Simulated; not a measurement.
# K2Cu2S8Ho4, a composed functional: a self-consistent calculation at fixed positions

Program: an electronic-structure code (development build), plane waves with its own PAW datasets. The cell is disordered. It was generated, and needn't be a real material.

## Input

Lengths are in Å, energies in eV and positions fractional. Keys for the starting density, mixing and convergence are left out.

```yaml
crystal:
  lattice:
    - [7.233213, 0.528541, 0.187084]
    - [-1.021288, 9.395006, 0.710889]
    - [1.38711, 1.388104, 5.873103]
  atoms:
    - { symbol: K, position: [0.926003, 0.239843, 0.258527] }
    - { symbol: K, position: [0.483085, 0.847178, 0.160531] }
    - { symbol: Cu, position: [0.723885, 0.928336, 0.474143] }
    - { symbol: Cu, position: [0.769186, 0.561291, 0.060787] }
    - { symbol: S, position: [0.897662, 0.843096, 0.915358] }
    - { symbol: S, position: [0.148808, 0.976457, 0.003524] }
    - { symbol: S, position: [0.376237, 0.94235, 0.67258] }
    - { symbol: S, position: [0.956316, 0.138751, 0.830483] }
    - { symbol: Ho, position: [0.720743, 0.371683, 0.73754] }
    - { symbol: Ho, position: [0.001737, 0.685446, 0.335175] }
    - { symbol: Ho, position: [0.320056, 0.499673, 0.02644] }
    - { symbol: Ho, position: [0.369843, 0.256688, 0.522746] }
    - { symbol: S, position: [0.654949, 0.672414, 0.705151] }
    - { symbol: S, position: [0.165676, 0.731684, 0.738725] }
    - { symbol: S, position: [0.120128, 0.462783, 0.688376] }
    - { symbol: S, position: [0.325682, 0.137462, 0.146275] }
kpoints:
  mp_grid: { grid: [3, 2, 3], shift: [0.0, 0.5, 0.5] }
magnetization:
  spin_polarized: false
scf:
  occupations: { method: fermi_dirac, width: 0.0754 }
  lower_state_search: standard
hamiltonian:
  pseudopotentials: { kind: paw }
  xc: { exchange: r2scan, correlation: pbe }
basis:
  ecutwfc: 500
```

## Result

- Free energy: -68902.7414 eV per cell, -4306.4213 eV per atom (its zero depends on the PAW datasets)
- Energy extrapolated to zero smearing: -68902.1588 eV per cell
- Valence electrons: 188
- k-points at the start of the run: 9
- Spin: not polarised

Electrons near each atom are the smooth valence density's integral over a sphere (radii in Å: K 1.40, Cu 1.40, S 1.32, Ho 1.40). The spheres may overlap, only waves up to 11 Å⁻¹ are summed, and the values aren't ionic charges.

| Atom | Electrons |
|---|---|
| K 1 | 7.89 |
| K 2 | 7.89 |
| Cu 3 | 18.20 |
| Cu 4 | 18.24 |
| S 5 | 5.25 |
| S 6 | 5.32 |
| S 7 | 5.34 |
| S 8 | 5.31 |
| Ho 9 | 18.85 |
| Ho 10 | 18.86 |
| Ho 11 | 18.88 |
| Ho 12 | 18.80 |
| S 13 | 5.38 |
| S 14 | 5.26 |
| S 15 | 5.30 |
| S 16 | 5.25 |

Long-wave Fourier components of the smooth valence density, as the integral over the cell of the density times exp(-iG·r), in electrons:

| h k l | d, Å | Re | Im |
|---|---|---|---|
| 0 1 0 | 9.069 | -24.9 | 5.55 |
| 1 0 0 | 6.953 | 2.54 | 14.2 |
| 1 -1 0 | 5.844 | 9.41 | -19.7 |
| 0 0 1 | 5.719 | 0.26 | 0.02 |
| 0 1 1 | 5.624 | -9.85 | 4.94 |
| 1 1 0 | 5.241 | -17.4 | 15.9 |
| 1 0 1 | 5.199 | -2.33 | -18.9 |
| 1 1 1 | 4.903 | 37.4 | -9.78 |
| 0 2 0 | 4.535 | 3.05 | 9.66 |
| 0 1 -1 | 4.309 | -48.6 | 14.5 |
| 1 -1 1 | 4.199 | 8.72 | -2.47 |
| 0 2 1 | 4.190 | 11.8 | -12.5 |
| 1 -2 0 | 4.010 | 3.61 | 32.4 |
| 1 -1 -1 | 3.984 | -0.15 | 2.27 |

This state isn't known to be the ground state. Spin polarisation was switched off, and a magnetic state may lie much lower.
